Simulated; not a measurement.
# SeGd2C2, PBE: a self-consistent calculation at fixed positions

Program: an electronic-structure code (development build), plane waves with its own PAW datasets. The cell is a known structure type with other elements put in, at an estimated volume. It was generated, and needn't be a real material.

## Input

Lengths are in Å, energies in eV and positions fractional. Keys for the starting density, mixing and convergence are left out.

```yaml
crystal:
  lattice:
    - [0.0, 3.94343881, 0.0]
    - [3.94343881, 0.0, 0.0]
    - [1.9717194, 1.9717194, -6.32801019]
  atoms:
    - { symbol: Se, position: [0.0, 0.0, 0.0] }
    - { symbol: Gd, position: [0.34759, 0.34759, 0.30482], spin: 7, spin_axis: [0.10621, 0.17567, -0.9787] }
    - { symbol: Gd, position: [0.65241, 0.65241, 0.69518], spin: 7, spin_axis: [-0.10066, 0.3308, 0.93832] }
    - { symbol: C, position: [0.13816, 0.13816, 0.72368] }
    - { symbol: C, position: [0.86184, 0.86184, 0.27632] }
kpoints:
  mp_grid: { grid: [5, 5, 3], shift: [0.5, 0.5, 0.0] }
magnetization:
  noncollinear: true
  spin_orbit: false
scf:
  occupations: { method: fermi_dirac, width: 0.0613 }
hamiltonian:
  pseudopotentials: { kind: paw }
  xc: pbe
basis:
  ecutwfc: 420
```

## Result

- Free energy: -24633.4540 eV per cell, -4926.6908 eV per atom (its zero depends on the PAW datasets)
- Energy extrapolated to zero smearing: -24633.4303 eV per cell
- Valence electrons: 60
- k-points at the start of the run: 24
- Spin: spinor wavefunctions
- Total spin moment of the cell: about (0.0, 0.7, -0.1) μB

Electrons near each atom are the smooth valence density's integral over a sphere (radii in Å: Se 1.40, Gd 1.40, C 1.06). The spheres may overlap, only waves up to 11 Å⁻¹ are summed, and the values aren't ionic charges. The spin moments are the program's own, under a smooth weight round each atom that overlaps its neighbours', so an atom can show some of a neighbour's spin and they needn't add up to the total.

| Atom | Electrons | Spin moment (x, y, z), μB |
|---|---|---|
| Se 1 | 15.89 | 0.00, 0.00, 0.00 |
| Gd 2 | 15.65 | 0.71, -0.19, -6.57 |
| Gd 3 | 15.65 | -0.70, 0.87, 6.51 |
| C 4 | 3.81 | 0.00, 0.00, -0.03 |
| C 5 | 3.81 | 0.00, 0.00, 0.03 |

Long-wave Fourier components of the smooth valence density, as its integral over the cell times exp(-iG·r), in electrons:

| h k l | d, Å | Re | Im |
|---|---|---|---|
| 0 0 1 | 6.328 | 2.67 | 0.00 |
| 0 1 0 | 3.765 | 1.84 | 0.00 |
| 0 1 1 | 3.765 | 1.84 | 0.00 |
| 1 0 0 | 3.765 | 1.84 | 0.00 |
| 1 0 1 | 3.765 | 1.84 | 0.00 |
| 0 0 2 | 3.164 | -10.4 | 0.00 |
| 0 1 2 | 2.881 | 25.9 | 0.00 |
| 0 1 -1 | 2.881 | 25.9 | 0.00 |
| 1 0 2 | 2.881 | 25.9 | 0.00 |
| 1 0 -1 | 2.881 | 25.9 | 0.00 |
| 1 1 1 | 2.788 | 34.1 | 0.00 |
| 1 -1 0 | 2.788 | 34.1 | 0.00 |
| 1 1 2 | 2.552 | 2.95 | 0.00 |
| 1 1 0 | 2.552 | 2.95 | 0.00 |

This state isn't known to be the ground state.
